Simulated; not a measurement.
# CuZr2Sb3, a composed functional: a self-consistent calculation at fixed positions

Program: an electronic-structure code (development build), plane waves with its own PAW datasets. The cell matches entry 1526689 of the Crystallography Open Database, at 1.040 times its volume per atom.

## Input

Lengths are in Å, energies in eV and positions fractional. Keys for the starting density, mixing and convergence are left out.

```yaml
crystal:
  lattice:
    - [3.991967, 0.0, 0.0]
    - [0.0, 3.991967, 0.0]
    - [0.0, 0.0, 8.810918]
  atoms:
    - { symbol: Cu, position: [0.0, 0.0, 0.0], spin: 0.7 }
    - { symbol: Zr, position: [0.0, 0.5, 0.7365], spin: 0.0 }
    - { symbol: Zr, position: [0.5, 0.0, 0.2635], spin: 0.0 }
    - { symbol: Sb, position: [0.5, 0.5, 0.0], spin: 0.0 }
    - { symbol: Sb, position: [0.0, 0.5, 0.3835], spin: 0.0 }
    - { symbol: Sb, position: [0.5, 0.0, 0.6165], spin: 0.0 }
  symmetry: { detect: false, time_reversal: true }
kpoints:
  mp_grid: { grid: [3, 3, 1], shift: [0, 0, 0] }
magnetization:
  spin_polarized: true
scf:
  occupations: { method: cold, width: 0.0176 }
hamiltonian:
  pseudopotentials: { kind: paw }
  xc:
    exchange: hjs_pbesol
    correlation: pbesol
    exx: { coeff: 0.179, omega: 0.222 }
basis:
  ecutwfc: 420
```

## Result

The hybrid ran on the mesh above. Its free energy and density were then corrected to a 5×5×2 mesh, by adding the change that a PBEsol run showed between the two meshes.

- Free energy: -34158.7233 eV per cell, -5693.1206 eV per atom (its zero depends on the PAW datasets)
- Valence electrons: 88
- k-points at the start of the run: 5
- Spin: collinear
- Total spin moment of the cell: about 0.1 μB

Electrons near each atom are the smooth valence density's integral over a sphere (radii in Å: Cu 1.40, Zr 1.40, Sb 1.40). The spheres may overlap, only waves up to 11 Å⁻¹ are summed, and the values aren't ionic charges. The spin moments are the program's own, from other spheres that don't overlap.

| Atom | Electrons | Spin moment, μB |
|---|---|---|
| Cu 1 | 18.38 | 0.14 |
| Zr 2 | 9.88 | 0.06 |
| Zr 3 | 9.87 | 0.14 |
| Sb 4 | 13.15 | 0.08 |
| Sb 5 | 13.16 | -0.01 |
| Sb 6 | 13.16 | -0.01 |

Long-wave Fourier components of the smooth valence density, as its integral over the cell times exp(-iG·r), in electrons:

| h k l | d, Å | Re | Im |
|---|---|---|---|
| 0 0 1 | 8.811 | 9.67 | 0.00 |
| 0 0 2 | 4.405 | 14.1 | 0.00 |
| 0 1 0 | 3.992 | 5.25 | 0.00 |
| 1 0 0 | 3.992 | 5.28 | 0.00 |
| 0 1 1 | 3.636 | 5.46 | -0.44 |
| 0 1 -1 | 3.636 | 5.46 | 0.44 |
| 1 0 1 | 3.636 | 5.47 | 0.42 |
| 1 0 -1 | 3.636 | 5.47 | -0.42 |
| 0 1 2 | 2.958 | 5.77 | -15.5 |
| 0 1 -2 | 2.958 | 5.77 | 15.5 |
| 1 0 2 | 2.958 | 5.78 | 15.5 |
| 1 0 -2 | 2.958 | 5.78 | -15.5 |
| 0 0 3 | 2.937 | 36.4 | 0.00 |
| 1 1 0 | 2.823 | -4.99 | 0.00 |

This state isn't known to be the ground state.
